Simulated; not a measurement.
# CmAs, PBE: a self-consistent calculation at fixed positions

Program: an electronic-structure code (development build), plane waves with its own PAW datasets. The cell is strained, with displaced atoms. It was generated, and needn't be a real material.

## Input

Lengths are in Å, energies in eV and positions fractional. Keys for the starting density, mixing and convergence are left out.

```yaml
crystal:
  lattice:
    - [0.023375, 2.994803, 3.027105]
    - [2.987139, 0.066568, 2.983911]
    - [2.95873, 2.923201, 0.094977]
  atoms:
    - { symbol: Cm, position: [0.449932, 0.481494, 0.523286] }
    - { symbol: As, position: [0.965707, 0.992062, 0.070756] }
kpoints:
  mp_grid: { grid: [5, 5, 5], shift: [0.0, 0.0, 0.5] }
magnetization:
  spin_polarized: true
scf:
  occupations: { method: fermi_dirac }
hamiltonian:
  pseudopotentials: { kind: paw }
  xc: pbe
basis:
  ecutwfc: 420
```

## Result

- Free energy: -21052.9445 eV per cell, -10526.4723 eV per atom (its zero depends on the PAW datasets)
- Energy extrapolated to zero smearing: -21052.9396 eV per cell
- Valence electrons: 33
- k-points at the start of the run: 63
- Spin: collinear
- Total spin moment of the cell: about 7.0 μB

Electrons near each atom are the smooth valence density's integral over a sphere (radii in Å: Cm 1.40, As 1.40). The spheres may overlap, only waves up to 11 Å⁻¹ are summed, and the values aren't ionic charges. The spin moments are the program's own, from other spheres that don't overlap.

| Atom | Electrons | Spin moment, μB |
|---|---|---|
| Cm 1 | 15.38 | 6.59 |
| As 2 | 14.30 | -0.07 |

Long-wave Fourier components of the smooth valence density, as its integral over the cell times exp(-iG·r), in electrons:

| h k l | d, Å | Re | Im |
|---|---|---|---|
| 1 1 1 | 3.475 | 0.43 | -5.08 |
| 1 0 0 | 3.439 | 0.47 | -1.00 |
| 0 1 0 | 3.371 | 0.30 | -0.70 |
| 0 0 1 | 3.329 | -0.68 | -3.13 |
| 0 1 1 | 2.961 | 18.7 | -4.16 |
| 1 1 0 | 2.955 | 18.2 | 6.55 |
| 1 0 1 | 2.923 | 18.8 | -0.73 |
| 2 1 1 | 2.129 | 12.6 | 3.71 |
| 1 2 1 | 2.110 | 13.0 | 1.38 |
| 1 -1 0 | 2.083 | 13.0 | 2.37 |
| 1 1 2 | 2.078 | 11.8 | -3.51 |
| 1 0 -1 | 2.074 | 11.1 | 7.12 |
| 0 1 -1 | 2.031 | 11.8 | 4.89 |
| 2 2 1 | 1.813 | 2.92 | -2.44 |

This state isn't known to be the ground state. An open f shell has many self-consistent states, and a run often ends in a higher one.
